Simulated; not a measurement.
# Ag18Na6O12, a composed functional: a self-consistent calculation at fixed positions

Program: an electronic-structure code (development build), plane waves with its own PAW datasets. The cell is a slab in vacuum. It was generated, and needn't be a real material.

## Input

Lengths are in Å, energies in eV and positions fractional. Keys for the starting density, mixing and convergence are left out.

```yaml
crystal:
  lattice:
    - [5.868484, 0.0, 0.0]
    - [2.882274, 10.373267, 0.0]
    - [0.0, 0.0, 16.320503]
  atoms:
    - { symbol: Ag, position: [0.200842, 0.399152, 0.133329] }
    - { symbol: Ag, position: [0.477906, 0.873311, 0.339588] }
    - { symbol: Ag, position: [0.724791, 0.376727, 0.509068] }
    - { symbol: Ag, position: [0.720769, 0.380103, 0.150258] }
    - { symbol: Ag, position: [0.916899, 0.890146, 0.330329] }
    - { symbol: Ag, position: [0.212584, 0.383395, 0.498509] }
    - { symbol: Ag, position: [0.098982, 0.14615, 0.057773] }
    - { symbol: Ag, position: [0.37801, 0.639585, 0.222887] }
    - { symbol: Ag, position: [0.550452, 0.133361, 0.417849] }
    - { symbol: Ag, position: [0.558301, 0.139064, 0.043596] }
    - { symbol: Ag, position: [0.788336, 0.6621, 0.236149] }
    - { symbol: Ag, position: [0.101187, 0.14795, 0.418945] }
    - { symbol: Ag, position: [0.696135, 0.903314, 0.144576] }
    - { symbol: Ag, position: [0.975182, 0.400521, 0.318117] }
    - { symbol: Ag, position: [0.200891, 0.908026, 0.51122] }
    - { symbol: Ag, position: [0.156819, 0.891024, 0.144756] }
    - { symbol: Ag, position: [0.45837, 0.391141, 0.311972] }
    - { symbol: Ag, position: [0.688206, 0.886504, 0.503491] }
    - { symbol: Na, position: [0.32206, 0.66274, 0.049076] }
    - { symbol: Na, position: [0.564546, 0.143641, 0.227464] }
    - { symbol: Na, position: [0.857637, 0.639011, 0.41299] }
    - { symbol: Na, position: [0.850006, 0.651891, 0.044538] }
    - { symbol: Na, position: [0.12002, 0.145109, 0.240033] }
    - { symbol: Na, position: [0.385995, 0.61461, 0.417115] }
    - { symbol: O, position: [0.140083, 0.576117, 0.151862] }
    - { symbol: O, position: [0.324337, 0.109309, 0.342141] }
    - { symbol: O, position: [0.619656, 0.577668, 0.519761] }
    - { symbol: O, position: [0.342122, 0.200398, 0.135404] }
    - { symbol: O, position: [0.519813, 0.680192, 0.315391] }
    - { symbol: O, position: [0.822027, 0.187789, 0.512809] }
    - { symbol: O, position: [0.673637, 0.504536, 0.043404] }
    - { symbol: O, position: [0.894764, 0.995277, 0.20172] }
    - { symbol: O, position: [0.152901, 0.498441, 0.395041] }
    - { symbol: O, position: [0.506082, 0.798576, 0.06599] }
    - { symbol: O, position: [0.777176, 0.298401, 0.274257] }
    - { symbol: O, position: [0.031439, 0.77958, 0.44237] }
kpoints:
  mp_grid: { grid: [3, 2, 1], shift: [0.5, 0.0, 0.0] }
magnetization:
  spin_polarized: false
scf:
  occupations: { method: cold, width: 0.02 }
  lower_state_search: "off"
hamiltonian:
  pseudopotentials: { kind: paw }
  xc: { exchange: rpw86, correlation: lyp }
basis:
  ecutwfc: 420
```

## Result

- Free energy: -153247.0015 eV per cell, -4256.8612 eV per atom (its zero depends on the PAW datasets)
- Energy extrapolated to zero smearing: -153247.0015 eV per cell
- Valence electrons: 468
- k-points at the start of the run: 4
- Spin: not polarised

Electrons near each atom are the smooth valence density's integral over a sphere (radii in Å: Ag 1.40, Na 1.40, O 0.95). The spheres may overlap, only waves up to 11 Å⁻¹ are summed, and the values aren't ionic charges.

| Atom | Electrons |
|---|---|
| Ag 1 | 18.39 |
| Ag 2 | 18.08 |
| Ag 3 | 18.18 |
| Ag 4 | 18.01 |
| Ag 5 | 18.00 |
| Ag 6 | 17.97 |
| Ag 7 | 17.97 |
| Ag 8 | 18.58 |
| Ag 9 | 18.27 |
| Ag 10 | 18.09 |
| Ag 11 | 18.18 |
| Ag 12 | 18.56 |
| Ag 13 | 18.25 |
| Ag 14 | 18.33 |
| Ag 15 | 17.88 |
| Ag 16 | 18.27 |
| Ag 17 | 18.20 |
| Ag 18 | 17.90 |
| Na 19 | 8.58 |
| Na 20 | 8.74 |
| Na 21 | 8.78 |
| Na 22 | 8.48 |
| Na 23 | 8.65 |
| Na 24 | 8.81 |
| O 25 | 5.69 |
| O 26 | 5.85 |
| O 27 | 5.45 |
| O 28 | 5.72 |
| O 29 | 5.80 |
| O 30 | 5.51 |
| O 31 | 5.45 |
| O 32 | 5.71 |
| O 33 | 5.65 |
| O 34 | 5.50 |
| O 35 | 5.71 |
| O 36 | 5.54 |

Long-wave Fourier components of the smooth valence density, as its integral over the cell times exp(-iG·r), in electrons:

| h k l | d, Å | Re | Im |
|---|---|---|---|
| 0 0 1 | 16.320 | -59.3 | -261 |
| 0 1 0 | 10.373 | 5.75 | -13.8 |
| 0 1 1 | 8.755 | -0.02 | 7.37 |
| 0 1 -1 | 8.755 | -3.88 | -2.39 |
| 0 0 2 | 8.160 | 38.7 | -18.4 |
| 0 1 2 | 6.414 | 24.5 | -20.7 |
| 0 1 -2 | 6.414 | 21.7 | -27.4 |
| 1 0 0 | 5.654 | -13.5 | 4.91 |
| 1 1 0 | 5.639 | -13.5 | -9.93 |
| 0 0 3 | 5.440 | -56.1 | -65.1 |
| 1 0 1 | 5.343 | -4.40 | 2.30 |
| 1 0 -1 | 5.343 | -4.79 | -12.1 |
| 1 1 1 | 5.330 | 1.24 | 15.4 |
| 1 1 -1 | 5.330 | -0.39 | -7.01 |

This state isn't known to be the ground state.
